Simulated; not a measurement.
# AuCrS2, a composed functional: a self-consistent calculation at fixed positions

Program: an electronic-structure code (development build), plane waves with its own PAW datasets. The cell is strained, with displaced atoms. It was generated, and needn't be a real material.

## Input

Lengths are in Å, energies in eV and positions fractional. Keys for the starting density, mixing and convergence are left out.

```yaml
crystal:
  lattice:
    - [1.597176, 2.923, 0.029914]
    - [-1.830241, 3.057561, 0.031402]
    - [-1.755609, 1.136767, 6.924432]
  atoms:
    - { symbol: Au, position: [0.846634, 0.279797, 0.487647] }
    - { symbol: Cr, position: [0.345102, 0.235775, 0.996041], spin: 3.0 }
    - { symbol: S, position: [0.011613, 0.084175, 0.790474] }
    - { symbol: S, position: [0.824307, 0.531652, 0.16706] }
kpoints:
  mp_grid: { grid: [4, 4, 2], shift: [0, 0, 0] }
magnetization:
  spin_polarized: true
scf:
  occupations: { method: fermi_dirac }
hamiltonian:
  pseudopotentials: { kind: paw }
  xc: { exchange: pbesol, correlation: pbesol, exx: { coeff: 0.108 } }
basis:
  ecutwfc: 420
```

## Result

The hybrid ran on the mesh above. Its free energy and density were then corrected to a 6×6×3 mesh, by adding the change that a PBEsol run showed between the two meshes.

- Free energy: -18151.9047 eV per cell, -4537.9762 eV per atom (its zero depends on the PAW datasets)
- Valence electrons: 45
- k-points at the start of the run: 20
- Spin: collinear
- Total spin moment of the cell: about 3.1 μB

Electrons near each atom are the smooth valence density's integral over a sphere (radii in Å: Au 1.40, Cr 1.40, S 1.32). The spheres may overlap, only waves up to 11 Å⁻¹ are summed, and the values aren't ionic charges. The spin moments are the program's own, from other spheres that don't overlap.

| Atom | Electrons | Spin moment, μB |
|---|---|---|
| Au 1 | 18.13 | 0.00 |
| Cr 2 | 13.83 | 2.40 |
| S 3 | 5.76 | -0.03 |
| S 4 | 5.82 | 0.00 |

Long-wave Fourier components of the smooth valence density, as its integral over the cell times exp(-iG·r), in electrons:

| h k l | d, Å | Re | Im |
|---|---|---|---|
| 0 0 1 | 6.912 | -0.54 | -0.48 |
| 0 0 2 | 3.456 | 18.7 | 1.31 |
| 0 1 1 | 3.043 | 3.41 | 6.78 |
| 1 1 0 | 2.944 | 0.46 | -7.14 |
| 0 1 0 | 2.937 | -1.61 | -21.2 |
| 1 1 1 | 2.883 | -17.1 | 13.5 |
| 1 0 0 | 2.848 | 4.72 | 3.60 |
| 1 0 -1 | 2.760 | -12.8 | -15.8 |
| 0 1 2 | 2.655 | 1.22 | -15.5 |
| 1 1 -1 | 2.563 | -13.6 | 8.26 |
| 1 0 1 | 2.523 | -7.00 | -13.6 |
| 0 1 -1 | 2.457 | 1.44 | -1.78 |
| 1 1 2 | 2.446 | -1.02 | 0.94 |
| 1 0 -2 | 2.350 | -1.27 | -0.39 |

This state isn't known to be the ground state.
